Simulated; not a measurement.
# Ni4Hf2, a composed functional: a self-consistent calculation at fixed positions

Program: an electronic-structure code (development build), plane waves with its own PAW datasets. The cell is strained, with displaced atoms. It was generated, and needn't be a real material.

## Input

Lengths are in Å, energies in eV and positions fractional. Keys for the starting density, mixing and convergence are left out.

```yaml
crystal:
  lattice:
    - [0.035741, 3.407797, 3.374231]
    - [3.419541, 0.019196, 3.390776]
    - [3.425167, 3.429968, 0.01357]
  atoms:
    - { symbol: Ni, position: [0.628389, 0.615469, 0.622537] }
    - { symbol: Ni, position: [0.122664, 0.614028, 0.619331] }
    - { symbol: Ni, position: [0.640257, 0.599529, 0.144557] }
    - { symbol: Ni, position: [0.630995, 0.100757, 0.632772] }
    - { symbol: Hf, position: [0.987531, 0.999834, 0.999357] }
    - { symbol: Hf, position: [0.264093, 0.265791, 0.256657] }
kpoints:
  mp_grid: { grid: [5, 5, 5], shift: [0.0, 0.5, 0.5] }
magnetization:
  spin_polarized: false
scf:
  occupations: { method: fermi_dirac, width: 0.0121 }
  lower_state_search: "off"
hamiltonian:
  pseudopotentials: { kind: paw }
  xc: { exchange: b88, correlation: vwn5 }
basis:
  ecutwfc: 420
```

## Result

- Free energy: -55199.1951 eV per cell, -9199.8658 eV per atom (its zero depends on the PAW datasets)
- Energy extrapolated to zero smearing: -55199.1931 eV per cell
- Valence electrons: 124
- k-points at the start of the run: 63
- Spin: not polarised

Electrons near each atom are the smooth valence density's integral over a sphere (radii in Å: Ni 1.38, Hf 1.40). The spheres may overlap, only waves up to 11 Å⁻¹ are summed, and the values aren't ionic charges.

| Atom | Electrons |
|---|---|
| Ni 1 | 18.21 |
| Ni 2 | 18.19 |
| Ni 3 | 18.19 |
| Ni 4 | 18.18 |
| Hf 5 | 24.22 |
| Hf 6 | 24.24 |

Long-wave Fourier components of the smooth valence density, as its integral over the cell times exp(-iG·r), in electrons:

| h k l | d, Å | Re | Im |
|---|---|---|---|
| 1 1 1 | 3.948 | 4.14 | -0.81 |
| 0 0 1 | 3.927 | -3.57 | 0.12 |
| 0 1 0 | 3.919 | -4.74 | -0.10 |
| 1 0 0 | 3.893 | -1.31 | 4.76 |
| 1 0 1 | 3.409 | 1.18 | 3.71 |
| 0 1 1 | 3.404 | 0.76 | 2.78 |
| 1 1 0 | 3.376 | -1.11 | 4.90 |
| 1 1 2 | 2.424 | 29.0 | 0.75 |
| 1 2 1 | 2.408 | 28.6 | -4.01 |
| 0 1 -1 | 2.400 | 29.9 | -5.72 |
| 2 1 1 | 2.397 | 28.3 | -5.75 |
| 1 -1 0 | 2.394 | 28.9 | 0.20 |
| 1 0 -1 | 2.386 | 29.0 | 0.05 |
| 1 2 2 | 2.063 | 23.6 | -25.5 |

This state isn't known to be the ground state.
